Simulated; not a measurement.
# Sr2I7FNd2, r2SCAN: a self-consistent calculation at fixed positions

Program: an electronic-structure code (development build), plane waves with its own PAW datasets. The cell is a crystal's, with a point defect. It was generated, and needn't be a real material.

## Input

Lengths are in Å, energies in eV and positions fractional. Keys for the starting density, mixing and convergence are left out.

```yaml
crystal:
  lattice:
    - [-1.629504, 0.030673, 8.175818]
    - [7.159711, -0.011535, -0.028199]
    - [2.753564, 7.189727, 4.098467]
  atoms:
    - { symbol: Sr, position: [0.307749, 0.595457, 0.349953] }
    - { symbol: Sr, position: [0.629993, 0.303246, 0.741334] }
    - { symbol: I, position: [0.354165, 0.618878, 0.870105] }
    - { symbol: I, position: [0.757502, 0.976317, 0.864339] }
    - { symbol: F, position: [0.653299, 0.361857, 0.127603] }
    - { symbol: I, position: [0.269924, 0.004654, 0.117775] }
    - { symbol: I, position: [0.907745, 0.275063, 0.361568] }
    - { symbol: I, position: [0.693729, 0.786289, 0.349498] }
    - { symbol: I, position: [0.03397, 0.685769, 0.604343] }
    - { symbol: I, position: [0.297411, 0.193825, 0.630799] }
    - { symbol: Nd, position: [0.02606, 0.780755, 0.008429] }
    - { symbol: Nd, position: [0.027469, 0.291101, 0.984611] }
kpoints:
  mp_grid: { grid: [3, 3, 3], shift: [0.0, 0.0, 0.5] }
magnetization:
  spin_polarized: false
scf:
  occupations: { method: fermi_dirac }
  lower_state_search: standard
hamiltonian:
  pseudopotentials: { kind: paw }
  xc: r2scan
total_charge: -1
basis:
  ecutwfc: 500
```

## Result

- Free energy: -75308.4198 eV per cell, -6275.7016 eV per atom (its zero depends on the PAW datasets)
- Energy extrapolated to zero smearing: -75308.0719 eV per cell
- Valence electrons: 175
- k-points at the start of the run: 14
- Spin: not polarised

Electrons near each atom are the smooth valence density's integral over a sphere (radii in Å: Sr 1.40, I 1.40, F 0.96, Nd 1.40). The spheres may overlap, only waves up to 11 Å⁻¹ are summed, and the values aren't ionic charges.

| Atom | Electrons |
|---|---|
| Sr 1 | 8.08 |
| Sr 2 | 8.07 |
| I 3 | 15.27 |
| I 4 | 15.24 |
| F 5 | 6.64 |
| I 6 | 15.27 |
| I 7 | 15.21 |
| I 8 | 15.20 |
| I 9 | 15.23 |
| I 10 | 15.22 |
| Nd 11 | 11.67 |
| Nd 12 | 11.70 |

Long-wave Fourier components of the smooth valence density, as its integral over the cell times exp(-iG·r), in electrons:

| h k l | d, Å | Re | Im |
|---|---|---|---|
| 0 0 1 | 7.180 | 13.7 | 5.91 |
| 1 0 1 | 7.122 | 11.2 | -11.1 |
| 1 0 0 | 7.080 | 18.4 | -7.14 |
| 0 1 0 | 6.308 | 4.84 | 3.33 |
| 0 1 1 | 6.299 | 16.1 | -0.10 |
| 1 -1 0 | 5.940 | -2.09 | 6.57 |
| 1 1 1 | 4.865 | -15.7 | -1.35 |
| 1 -1 1 | 4.591 | 0.07 | 5.57 |
| 1 -1 -1 | 4.562 | -5.06 | 1.30 |
| 1 0 2 | 4.142 | -10.3 | -17.8 |
| 1 0 -1 | 4.118 | -10.2 | -2.00 |
| 2 0 1 | 4.085 | -3.29 | 0.69 |
| 1 1 2 | 4.033 | -9.26 | 17.4 |
| 1 1 0 | 4.022 | 3.19 | 6.53 |

This state isn't known to be the ground state.
